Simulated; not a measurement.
# Rb2Se, PBEsol: a self-consistent calculation at fixed positions

Program: an electronic-structure code (development build), plane waves with its own PAW datasets. The cell is a known structure type with other elements put in, at an estimated volume. It was generated, and needn't be a real material.

## Input

Lengths are in Å, energies in eV and positions fractional. Keys for the starting density, mixing and convergence are left out.

```yaml
crystal:
  lattice:
    - [0.0, 3.980635, 3.980635]
    - [3.980635, 0.0, 3.980635]
    - [3.980635, 3.980635, 0.0]
  atoms:
    - { symbol: Rb, position: [0.25, 0.25, 0.25] }
    - { symbol: Rb, position: [0.75, 0.75, 0.75] }
    - { symbol: Se, position: [0.0, 0.0, 0.0] }
kpoints:
  mp_grid: { grid: [4, 4, 4], shift: [0.0, 0.0, 0.0] }
magnetization:
  spin_polarized: false
scf:
  occupations: { method: gaussian, width: 0.0103 }
  lower_state_search: "off"
hamiltonian:
  pseudopotentials: { kind: paw }
  xc: pbesol
basis:
  ecutwfc: 420
```

## Result

- Free energy: -11861.3510 eV per cell, -3953.7837 eV per atom (its zero depends on the PAW datasets)
- Energy extrapolated to zero smearing: -11861.3510 eV per cell
- Valence electrons: 34
- k-points at the start of the run: 8
- Spin: not polarised

Electrons near each atom are the smooth valence density's integral over a sphere (radii in Å: Rb 1.40, Se 1.40). The spheres may overlap, only waves up to 11 Å⁻¹ are summed, and the values aren't ionic charges.

| Atom | Electrons |
|---|---|
| Rb 1 | 7.47 |
| Rb 2 | 7.47 |
| Se 3 | 14.93 |

Long-wave Fourier components of the smooth valence density, as its integral over the cell times exp(-iG·r), in electrons:

| h k l | d, Å | Re | Im |
|---|---|---|---|
| 1 1 1 | 4.596 | 13.7 | 0.00 |
| 0 0 1 | 4.596 | 13.7 | 0.00 |
| 0 1 0 | 4.596 | 13.7 | 0.00 |
| 1 0 0 | 4.596 | 13.7 | 0.00 |
| 0 1 1 | 3.981 | 1.70 | 0.00 |
| 1 0 1 | 3.981 | 1.70 | 0.00 |
| 1 1 0 | 3.981 | 1.70 | 0.00 |
| 1 1 2 | 2.815 | 18.0 | 0.00 |
| 1 2 1 | 2.815 | 18.0 | 0.00 |
| 1 -1 0 | 2.815 | 18.0 | 0.00 |
| 2 1 1 | 2.815 | 18.0 | 0.00 |
| 0 1 -1 | 2.815 | 18.0 | 0.00 |
| 1 0 -1 | 2.815 | 18.0 | 0.00 |
| 0 2 1 | 2.400 | 9.09 | 0.00 |

This state isn't known to be the ground state.
